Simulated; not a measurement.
# In2LuSi2, a composed functional: a self-consistent calculation at fixed positions

Program: an electronic-structure code (development build), plane waves with its own PAW datasets. The cell is a known structure type with other elements put in, at an estimated volume, with no exact symmetry. It was generated, and needn't be a real material.

## Input

Lengths are in Å, energies in eV and positions fractional. Keys for the starting density, mixing and convergence are left out.

```yaml
crystal:
  lattice:
    - [4.35644803, 0.00789023, -0.03139705]
    - [-2.17139052, 3.79197926, -0.00818933]
    - [-0.0499267, -0.0438617, 6.88761346]
  atoms:
    - { symbol: In, position: [0.249686, 0.599724, 0.599259] }
    - { symbol: In, position: [0.645859, 0.317995, 0.395613] }
    - { symbol: Lu, position: [0.977426, 0.96811, 0.963922] }
    - { symbol: Si, position: [0.303636, 0.741363, 0.303836] }
    - { symbol: Si, position: [0.591831, 0.256714, 0.747342] }
kpoints:
  mp_grid: { grid: [5, 5, 3], shift: [0.0, 0.5, 0.5] }
magnetization:
  spin_polarized: false
scf:
  occupations: { method: fermi_dirac }
  lower_state_search: "off"
hamiltonian:
  pseudopotentials: { kind: paw }
  xc: { exchange: { b88: 0.39, pbe: 0.61 }, correlation: pbe }
basis:
  ecutwfc: 420
```

## Result

- Free energy: -27226.9405 eV per cell, -5445.3881 eV per atom (its zero depends on the PAW datasets)
- Energy extrapolated to zero smearing: -27226.9074 eV per cell
- Valence electrons: 59
- k-points at the start of the run: 38
- Spin: not polarised

Electrons near each atom are the smooth valence density's integral over a sphere (radii in Å: In 1.40, Lu 1.40, Si 1.40). The spheres may overlap, only waves up to 11 Å⁻¹ are summed, and the values aren't ionic charges.

| Atom | Electrons |
|---|---|
| In 1 | 11.96 |
| In 2 | 11.90 |
| Lu 3 | 22.72 |
| Si 4 | 3.88 |
| Si 5 | 3.51 |

Long-wave Fourier components of the smooth valence density, as its integral over the cell times exp(-iG·r), in electrons:

| h k l | d, Å | Re | Im |
|---|---|---|---|
| 0 0 1 | 6.887 | 2.70 | 5.03 |
| 0 1 0 | 3.796 | 7.64 | 0.94 |
| 1 0 0 | 3.784 | 11.4 | 0.08 |
| 1 -1 0 | 3.773 | 6.99 | -2.72 |
| 0 0 2 | 3.443 | 18.6 | 9.24 |
| 1 0 -1 | 3.343 | 15.5 | -1.92 |
| 0 1 -1 | 3.342 | 30.7 | 2.82 |
| 1 -1 -1 | 3.317 | 31.3 | -5.00 |
| 0 1 1 | 3.307 | 19.9 | 7.26 |
| 1 -1 1 | 3.300 | 18.6 | 3.28 |
| 1 0 1 | 3.290 | 27.5 | 10.7 |
| 1 0 -2 | 2.571 | 25.1 | -1.44 |
| 0 1 -2 | 2.567 | 3.76 | -6.42 |
| 1 -1 -2 | 2.551 | 1.90 | -7.33 |

This state isn't known to be the ground state.
